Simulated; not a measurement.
# Zn4Br4S8, r2SCAN: a self-consistent calculation at fixed positions

Program: an electronic-structure code (development build), plane waves with its own PAW datasets. The cell is a known structure type with other elements put in, at an estimated volume, with no exact symmetry. It was generated, and needn't be a real material.

## Input

Lengths are in Å, energies in eV and positions fractional. Keys for the starting density, mixing and convergence are left out.

```yaml
crystal:
  lattice:
    - [9.6369109, -0.09124785, 0.05391083]
    - [-0.08372588, 8.83435985, 0.20662684]
    - [0.02228803, 0.09310106, 3.91385104]
  atoms:
    - { symbol: Zn, position: [0.265932, 0.244253, 0.508488] }
    - { symbol: Zn, position: [0.77351, 0.766554, 0.494845] }
    - { symbol: Br, position: [0.268338, 0.988374, 0.041743] }
    - { symbol: Br, position: [0.753733, 0.018041, 0.025839] }
    - { symbol: Zn, position: [0.490882, 0.490392, 0.574042] }
    - { symbol: Zn, position: [0.99904, 0.514165, 0.525902] }
    - { symbol: S, position: [0.500851, 0.223016, 0.527148] }
    - { symbol: S, position: [0.520837, 0.731811, 0.514347] }
    - { symbol: S, position: [0.990935, 0.757057, 0.494037] }
    - { symbol: S, position: [0.019726, 0.248793, 0.470172] }
    - { symbol: Br, position: [0.255382, 0.527561, 0.000118] }
    - { symbol: Br, position: [0.75397, 0.469969, 0.018864] }
    - { symbol: S, position: [0.596187, 0.212646, 0.99227] }
    - { symbol: S, position: [0.415977, 0.797323, 0.004942] }
    - { symbol: S, position: [0.061251, 0.796438, 0.950419] }
    - { symbol: S, position: [0.931867, 0.194289, 0.986498] }
kpoints:
  mp_grid: { grid: [2, 2, 5], shift: [0.5, 0.0, 0.5] }
magnetization:
  spin_polarized: false
scf:
  occupations: { method: fermi_dirac }
  lower_state_search: "off"
hamiltonian:
  pseudopotentials: { kind: paw }
  xc: r2scan
basis:
  ecutwfc: 500
```

## Result

- Free energy: -31714.2558 eV per cell, -1982.1410 eV per atom (its zero depends on the PAW datasets)
- Energy extrapolated to zero smearing: -31714.1486 eV per cell
- Valence electrons: 124
- k-points at the start of the run: 10
- Spin: not polarised

Electrons near each atom are the smooth valence density's integral over a sphere (radii in Å: Zn 1.40, Br 1.40, S 1.32). The spheres may overlap, only waves up to 11 Å⁻¹ are summed, and the values aren't ionic charges.

| Atom | Electrons |
|---|---|
| Zn 1 | 11.09 |
| Zn 2 | 11.26 |
| Br 3 | 6.19 |
| Br 4 | 6.25 |
| Zn 5 | 11.23 |
| Zn 6 | 11.22 |
| S 7 | 5.61 |
| S 8 | 5.49 |
| S 9 | 5.97 |
| S 10 | 5.52 |
| Br 11 | 6.09 |
| Br 12 | 6.09 |
| S 13 | 5.61 |
| S 14 | 5.38 |
| S 15 | 5.69 |
| S 16 | 5.52 |

Long-wave Fourier components of the smooth valence density, as its integral over the cell times exp(-iG·r), in electrons:

| h k l | d, Å | Re | Im |
|---|---|---|---|
| 1 0 0 | 9.635 | 0.79 | 0.33 |
| 0 1 0 | 8.826 | -14.0 | 0.01 |
| 1 -1 0 | 6.572 | 11.3 | -3.05 |
| 1 1 0 | 6.446 | -10.7 | 5.56 |
| 2 0 0 | 4.817 | 7.45 | 6.36 |
| 0 2 0 | 4.413 | -11.4 | -1.33 |
| 2 -1 0 | 4.263 | -14.6 | -1.33 |
| 2 1 0 | 4.195 | -19.9 | 1.88 |
| 1 -2 0 | 4.042 | -1.07 | -0.18 |
| 1 2 0 | 3.983 | -1.67 | -1.70 |
| 0 0 1 | 3.910 | -20.1 | 5.39 |
| 0 1 1 | 3.639 | 19.4 | -6.95 |
| 1 0 1 | 3.639 | -0.09 | -2.35 |
| 1 0 -1 | 3.608 | -2.34 | 3.72 |

This state isn't known to be the ground state.
